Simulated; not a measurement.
# TlNbF3, a composed functional: a self-consistent calculation at fixed positions

Program: an electronic-structure code (development build), plane waves with its own PAW datasets. The cell is a known structure type with other elements put in, then strained and with its atoms displaced. It was generated, and needn't be a real material.

## Input

Lengths are in Å, energies in eV and positions fractional. Keys for the starting density, mixing and convergence are left out.

```yaml
crystal:
  lattice:
    - [3.988825, 0.05512, -0.033139]
    - [0.05512, 3.875263, 0.046838]
    - [-0.035673, 0.050419, 4.161668]
  atoms:
    - { symbol: Tl, position: [0.0519, 0.991017, 0.996698] }
    - { symbol: Nb, position: [0.474537, 0.509193, 0.570381], spin: 1.0 }
    - { symbol: F, position: [0.502017, 0.560608, 0.003537] }
    - { symbol: F, position: [0.514495, 0.025003, 0.413953] }
    - { symbol: F, position: [0.96398, 0.513148, 0.468198] }
kpoints:
  mp_grid: { grid: [3, 3, 3], shift: [0, 0, 0] }
magnetization:
  spin_polarized: true
scf:
  occupations: { method: fermi_dirac }
hamiltonian:
  pseudopotentials: { kind: paw }
  xc:
    exchange: pbe
    correlation: pbe
    exx: { coeff: 0.193, omega: 0.159 }
basis:
  ecutwfc: 420
```

## Result

The hybrid ran on the mesh above. Its free energy and density were then corrected to a 5×5×4 mesh, by adding the change that a PBE run showed between the two meshes.

- Free energy: -18423.9907 eV per cell, -3684.7981 eV per atom (its zero depends on the PAW datasets)
- Valence electrons: 47
- k-points at the start of the run: 14
- Spin: collinear
- Total spin moment of the cell: about 2.9 μB

Electrons near each atom are the smooth valence density's integral over a sphere (radii in Å: Tl 1.40, Nb 1.40, F 0.96). The spheres may overlap, only waves up to 11 Å⁻¹ are summed, and the values aren't ionic charges. The spin moments are the program's own, from other spheres that don't overlap.

| Atom | Electrons | Spin moment, μB |
|---|---|---|
| Tl 1 | 11.32 | 0.06 |
| Nb 2 | 12.12 | 0.90 |
| F 3 | 6.90 | 0.11 |
| F 4 | 6.84 | 0.08 |
| F 5 | 6.84 | 0.09 |

Long-wave Fourier components of the smooth valence density, as its integral over the cell times exp(-iG·r), in electrons:

| h k l | d, Å | Re | Im |
|---|---|---|---|
| 0 0 1 | 4.160 | -4.16 | -0.41 |
| 1 0 0 | 3.987 | -6.41 | -2.21 |
| 0 1 0 | 3.873 | -5.50 | 2.71 |
| 1 0 -1 | 2.904 | 5.25 | -1.86 |
| 0 1 1 | 2.870 | 7.87 | -1.93 |
| 1 0 1 | 2.854 | 7.15 | -3.47 |
| 1 1 0 | 2.818 | 7.12 | -2.51 |
| 0 1 -1 | 2.801 | 8.33 | 6.34 |
| 1 -1 0 | 2.740 | 6.54 | -1.06 |
| 1 1 1 | 2.339 | 13.2 | 1.50 |
| 1 1 -1 | 2.327 | 12.8 | -9.26 |
| 1 -1 -1 | 2.320 | 13.6 | -4.88 |
| 1 -1 1 | 2.258 | 11.8 | 5.72 |
| 0 0 2 | 2.080 | 16.8 | 2.19 |

This state isn't known to be the ground state.
